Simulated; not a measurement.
# F6Cu2Mn2, r2SCAN +U: a self-consistent calculation at fixed positions

Program: an electronic-structure code (development build), plane waves with its own PAW datasets. The cell is a known structure type with other elements put in, at an estimated volume. It was generated, and needn't be a real material.

## Input

Lengths are in Å, energies in eV and positions fractional. Keys for the starting density, mixing and convergence are left out.

```yaml
crystal:
  lattice:
    - [3.68383627, 3.68383627, 0.0]
    - [0.0, 3.68383627, 3.68383627]
    - [3.68383627, 0.0, 3.68383627]
  atoms:
    - { symbol: F, position: [0.25, 0.75, 0.25] }
    - { symbol: F, position: [0.75, 0.25, 0.75] }
    - { symbol: F, position: [0.25, 0.25, 0.75] }
    - { symbol: F, position: [0.75, 0.75, 0.25] }
    - { symbol: F, position: [0.25, 0.75, 0.75] }
    - { symbol: F, position: [0.75, 0.25, 0.25] }
    - { symbol: Cu, position: [0.25, 0.25, 0.25] }
    - { symbol: Cu, position: [0.75, 0.75, 0.75] }
    - { symbol: Mn, position: [0.0, 0.0, 0.0] }
    - { symbol: Mn, position: [0.5, 0.5, 0.5] }
kpoints:
  mp_grid: { grid: [4, 4, 4], shift: [0.0, 0.0, 0.0] }
magnetization:
  spin_polarized: true
scf:
  occupations: { method: fermi_dirac, width: 0.0108 }
hamiltonian:
  pseudopotentials: { kind: paw }
  xc: r2scan
  hubbard:
    projectors: all-electron-ortho-atomic
    sites: [{ species: Mn, l: d, u_eff: 1.73 }]
basis:
  ecutwfc: 500
```

## Result

- Free energy: -25925.7576 eV per cell, -2592.5758 eV per atom (its zero depends on the PAW datasets)
- Energy extrapolated to zero smearing: -25925.7551 eV per cell
- Valence electrons: 110
- k-points at the start of the run: 36 (the crystal's symmetry wasn't imposed)
- Spin: collinear
- Total spin moment of the cell: about -9.5 μB

Electrons near each atom are the smooth valence density's integral over a sphere (radii in Å: F 0.96, Cu 1.40, Mn 1.40). The spheres may overlap, only waves up to 11 Å⁻¹ are summed, and the values aren't ionic charges. The spin moments are the program's own, from other spheres that don't overlap.

| Atom | Electrons | Spin moment, μB |
|---|---|---|
| F 1 | 6.88 | -0.09 |
| F 2 | 6.88 | -0.09 |
| F 3 | 6.88 | -0.09 |
| F 4 | 6.88 | -0.09 |
| F 5 | 6.88 | -0.09 |
| F 6 | 6.88 | -0.09 |
| Cu 7 | 18.03 | -0.03 |
| Cu 8 | 18.03 | -0.03 |
| Mn 9 | 16.25 | -3.74 |
| Mn 10 | 16.25 | -3.74 |

Long-wave Fourier components of the smooth valence density, as its integral over the cell times exp(-iG·r), in electrons:

| h k l | d, Å | Re | Im |
|---|---|---|---|
| 1 0 1 | 3.684 | 3.24 | 0.00 |
| 1 1 0 | 3.684 | 3.24 | 0.00 |
| 0 1 1 | 3.684 | 3.24 | 0.00 |
| 0 1 -1 | 2.605 | 36.2 | 0.00 |
| 1 2 1 | 2.605 | 36.2 | 0.00 |
| 1 -1 0 | 2.605 | 36.2 | 0.00 |
| 2 1 1 | 2.605 | 36.2 | 0.00 |
| 1 0 -1 | 2.605 | 36.2 | 0.00 |
| 1 1 2 | 2.605 | 36.2 | 0.00 |
| 0 2 0 | 2.127 | -33.8 | 0.00 |
| 2 0 0 | 2.127 | -33.8 | 0.00 |
| 2 2 2 | 2.127 | -33.8 | 0.00 |
| 0 0 2 | 2.127 | -33.8 | 0.00 |
| 2 0 2 | 1.842 | 57.7 | 0.00 |

This state isn't known to be the ground state.
